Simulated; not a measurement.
# Cl8Pa2, BLYP: a self-consistent calculation at fixed positions

Program: an electronic-structure code (development build), plane waves with its own PAW datasets. The cell is a known structure type with other elements put in, at an estimated volume, with no exact symmetry. It was generated, and needn't be a real material.

## Input

Lengths are in Å, energies in eV and positions fractional. Keys for the starting density, mixing and convergence are left out.

```yaml
crystal:
  lattice:
    - [-4.23357826, 4.20232547, 3.78744667]
    - [4.17225642, -4.21000272, 3.72737767]
    - [4.23286521, 4.20928967, -3.79604326]
  atoms:
    - { symbol: Cl, position: [0.37288, 0.804348, 0.57651] }
    - { symbol: Cl, position: [0.802366, 0.747234, 0.439628] }
    - { symbol: Cl, position: [0.741907, 0.805448, 0.943837] }
    - { symbol: Cl, position: [0.794704, 0.33951, 0.043069] }
    - { symbol: Cl, position: [0.652756, 0.216303, 0.442011] }
    - { symbol: Cl, position: [0.204368, 0.644663, 0.94175] }
    - { symbol: Cl, position: [0.237929, 0.175881, 0.040231] }
    - { symbol: Cl, position: [0.186879, 0.264382, 0.543526] }
    - { symbol: Pa, position: [0.109222, 0.86501, 0.238158] }
    - { symbol: Pa, position: [0.856958, 0.105971, 0.744147] }
kpoints:
  mp_grid: { grid: [3, 3, 3], shift: [0.0, 0.5, 0.0] }
magnetization:
  spin_polarized: false
scf:
  occupations: { method: fermi_dirac }
  lower_state_search: "off"
hamiltonian:
  pseudopotentials: { kind: paw }
  xc: blyp
basis:
  ecutwfc: 420
```

## Result

- Free energy: -36055.4747 eV per cell, -3605.5475 eV per atom (its zero depends on the PAW datasets)
- Energy extrapolated to zero smearing: -36055.1871 eV per cell
- Valence electrons: 82
- k-points at the start of the run: 14
- Spin: not polarised

Electrons near each atom are the smooth valence density's integral over a sphere (radii in Å: Cl 1.28, Pa 1.40). The spheres may overlap, only waves up to 11 Å⁻¹ are summed, and the values aren't ionic charges.

| Atom | Electrons |
|---|---|
| Cl 1 | 6.26 |
| Cl 2 | 6.29 |
| Cl 3 | 6.30 |
| Cl 4 | 6.29 |
| Cl 5 | 6.23 |
| Cl 6 | 6.25 |
| Cl 7 | 6.28 |
| Cl 8 | 6.24 |
| Pa 9 | 9.62 |
| Pa 10 | 9.68 |

Long-wave Fourier components of the smooth valence density, as its integral over the cell times exp(-iG·r), in electrons:

| h k l | d, Å | Re | Im |
|---|---|---|---|
| 1 -1 0 | 5.946 | 0.08 | 1.54 |
| 0 0 1 | 5.945 | 0.85 | 1.18 |
| 1 0 -1 | 5.648 | 12.3 | 0.77 |
| 0 1 -1 | 5.609 | -9.56 | -0.05 |
| 1 0 0 | 5.598 | 12.9 | 2.09 |
| 0 1 0 | 5.557 | 13.7 | 0.89 |
| 1 -1 1 | 4.206 | -19.9 | -2.36 |
| 1 -1 -1 | 4.202 | 18.9 | 0.01 |
| 1 1 -1 | 3.757 | 1.11 | -0.06 |
| 1 0 -2 | 3.383 | 2.50 | -0.37 |
| 2 -1 -1 | 3.381 | -2.29 | 0.14 |
| 0 1 -2 | 3.376 | -1.30 | -1.01 |
| 2 -1 0 | 3.371 | 2.51 | -1.32 |
| 1 -2 1 | 3.356 | 0.27 | 0.13 |

This state isn't known to be the ground state.
